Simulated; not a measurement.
# O9Ag2Sr2Ca3, RPBE: a self-consistent calculation at fixed positions

Program: an electronic-structure code (development build), plane waves with its own PAW datasets. The cell is a known structure type with other elements put in, at an estimated volume, with no exact symmetry. It was generated, and needn't be a real material.

## Input

Lengths are in Å, energies in eV and positions fractional. Keys for the starting density, mixing and convergence are left out.

```yaml
crystal:
  lattice:
    - [2.88696131, 4.99681083, 0.0256874]
    - [-2.87764035, 4.99143003, 0.02593654]
    - [-2.88109025, 1.70303647, 7.95694439]
  atoms:
    - { symbol: O, position: [0.146139, 0.071553, 0.310751] }
    - { symbol: O, position: [0.781871, 0.843425, 0.31115] }
    - { symbol: O, position: [0.363296, 0.487594, 0.308464] }
    - { symbol: O, position: [0.206051, 0.955346, 0.681676] }
    - { symbol: O, position: [0.630957, 0.157678, 0.688498] }
    - { symbol: O, position: [0.842359, 0.531627, 0.697479] }
    - { symbol: O, position: [0.24686, 0.758747, 0.996788] }
    - { symbol: O, position: [0.002709, 0.265537, 0.998983] }
    - { symbol: O, position: [0.737947, 0.006526, 0.003516] }
    - { symbol: Ag, position: [0.070554, 0.864774, 0.198505] }
    - { symbol: Ag, position: [0.934897, 0.138401, 0.802326] }
    - { symbol: Sr, position: [0.205386, 0.590895, 0.616378] }
    - { symbol: Sr, position: [0.797559, 0.40575, 0.389999] }
    - { symbol: Ca, position: [0.361757, 0.259325, 0.100044] }
    - { symbol: Ca, position: [0.639154, 0.739675, 0.887653] }
    - { symbol: Ca, position: [0.497873, 0.996638, 0.502935] }
kpoints:
  mp_grid: { grid: [4, 4, 3], shift: [0.0, 0.5, 0.0] }
magnetization:
  spin_polarized: false
scf:
  occupations: { method: fermi_dirac }
  lower_state_search: "off"
hamiltonian:
  pseudopotentials: { kind: paw }
  xc: rpbe
basis:
  ecutwfc: 420
```

## Result

- Free energy: -32883.4122 eV per cell, -2055.2133 eV per atom (its zero depends on the PAW datasets)
- Energy extrapolated to zero smearing: -32883.2374 eV per cell
- Valence electrons: 142
- k-points at the start of the run: 24
- Spin: not polarised

Electrons near each atom are the smooth valence density's integral over a sphere (radii in Å: O 0.95, Ag 1.40, Sr 1.40, Ca 1.40). The spheres may overlap, only waves up to 11 Å⁻¹ are summed, and the values aren't ionic charges.

| Atom | Electrons |
|---|---|
| O 1 | 5.68 |
| O 2 | 5.67 |
| O 3 | 5.70 |
| O 4 | 5.69 |
| O 5 | 5.69 |
| O 6 | 5.71 |
| O 7 | 5.57 |
| O 8 | 5.59 |
| O 9 | 5.57 |
| Ag 10 | 18.85 |
| Ag 11 | 18.84 |
| Sr 12 | 8.20 |
| Sr 13 | 8.22 |
| Ca 14 | 8.63 |
| Ca 15 | 8.63 |
| Ca 16 | 8.67 |

Long-wave Fourier components of the smooth valence density, as its integral over the cell times exp(-iG·r), in electrons:

| h k l | d, Å | Re | Im |
|---|---|---|---|
| 0 0 1 | 7.948 | 7.79 | 0.91 |
| 1 0 0 | 4.896 | 22.2 | -0.48 |
| 0 1 1 | 4.888 | 21.5 | -0.91 |
| 1 1 0 | 4.878 | 19.6 | -1.53 |
| 1 1 1 | 4.623 | 25.2 | -0.51 |
| 1 0 -1 | 4.600 | 27.3 | 0.00 |
| 0 1 0 | 4.593 | 26.1 | -0.64 |
| 0 0 2 | 3.974 | -18.4 | 0.03 |
| 1 0 1 | 3.839 | -5.89 | -0.41 |
| 0 1 2 | 3.836 | -3.91 | -2.42 |
| 1 1 -1 | 3.809 | -6.74 | 1.18 |
| 1 1 2 | 3.467 | -1.25 | 0.22 |
| 1 0 -2 | 3.441 | -1.01 | -1.50 |
| 0 1 -1 | 3.438 | -2.80 | -0.28 |

This state isn't known to be the ground state.
